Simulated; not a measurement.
# O6CrCs2, LDA: a self-consistent calculation at fixed positions

Program: an electronic-structure code (development build), plane waves with its own PAW datasets. The cell is a known structure type with other elements put in, at an estimated volume. It was generated, and needn't be a real material.

## Input

Lengths are in Å, energies in eV and positions fractional. Keys for the starting density, mixing and convergence are left out.

```yaml
crystal:
  lattice:
    - [0.0, 4.34157397, 4.34157397]
    - [4.34157397, 0.0, 4.34157397]
    - [4.34157397, 4.34157397, 0.0]
  atoms:
    - { symbol: O, position: [0.79, 0.21, 0.21] }
    - { symbol: O, position: [0.21, 0.79, 0.21] }
    - { symbol: O, position: [0.21, 0.79, 0.79] }
    - { symbol: O, position: [0.79, 0.21, 0.79] }
    - { symbol: O, position: [0.21, 0.21, 0.79] }
    - { symbol: O, position: [0.79, 0.79, 0.21] }
    - { symbol: Cr, position: [0.0, 0.0, 0.0] }
    - { symbol: Cs, position: [0.25, 0.25, 0.25] }
    - { symbol: Cs, position: [0.75, 0.75, 0.75] }
kpoints:
  mp_grid: { grid: [4, 4, 4], shift: [0.0, 0.0, 0.0] }
magnetization:
  spin_polarized: false
scf:
  occupations: { method: fermi_dirac }
  lower_state_search: "off"
hamiltonian:
  pseudopotentials: { kind: paw }
  xc: lda
basis:
  ecutwfc: 420
```

## Result

- Free energy: -17655.5327 eV per cell, -1961.7259 eV per atom (its zero depends on the PAW datasets)
- Energy extrapolated to zero smearing: -17655.2526 eV per cell
- Valence electrons: 68
- k-points at the start of the run: 8
- Spin: not polarised

Electrons near each atom are the smooth valence density's integral over a sphere (radii in Å: O 0.95, Cr 1.40, Cs 1.40). The spheres may overlap, only waves up to 11 Å⁻¹ are summed, and the values aren't ionic charges.

| Atom | Electrons |
|---|---|
| O 1 | 5.41 |
| O 2 | 5.41 |
| O 3 | 5.41 |
| O 4 | 5.41 |
| O 5 | 5.41 |
| O 6 | 5.41 |
| Cr 7 | 15.74 |
| Cs 8 | 6.67 |
| Cs 9 | 6.67 |

Long-wave Fourier components of the smooth valence density, as its integral over the cell times exp(-iG·r), in electrons:

| h k l | d, Å | Re | Im |
|---|---|---|---|
| 0 0 1 | 5.013 | 19.6 | 0.00 |
| 0 1 0 | 5.013 | 19.6 | 0.00 |
| 1 0 0 | 5.013 | 19.6 | 0.00 |
| 1 1 1 | 5.013 | 19.6 | 0.00 |
| 0 1 1 | 4.342 | 12.5 | 0.00 |
| 1 0 1 | 4.342 | 12.5 | 0.00 |
| 1 1 0 | 4.342 | 12.5 | 0.00 |
| 0 1 -1 | 3.070 | 8.89 | 0.00 |
| 1 0 -1 | 3.070 | 8.89 | 0.00 |
| 1 1 2 | 3.070 | 8.89 | 0.00 |
| 1 2 1 | 3.070 | 8.89 | 0.00 |
| 1 -1 0 | 3.070 | 8.89 | 0.00 |
| 2 1 1 | 3.070 | 8.89 | 0.00 |
| 1 1 -1 | 2.618 | 6.82 | 0.00 |

This state isn't known to be the ground state.
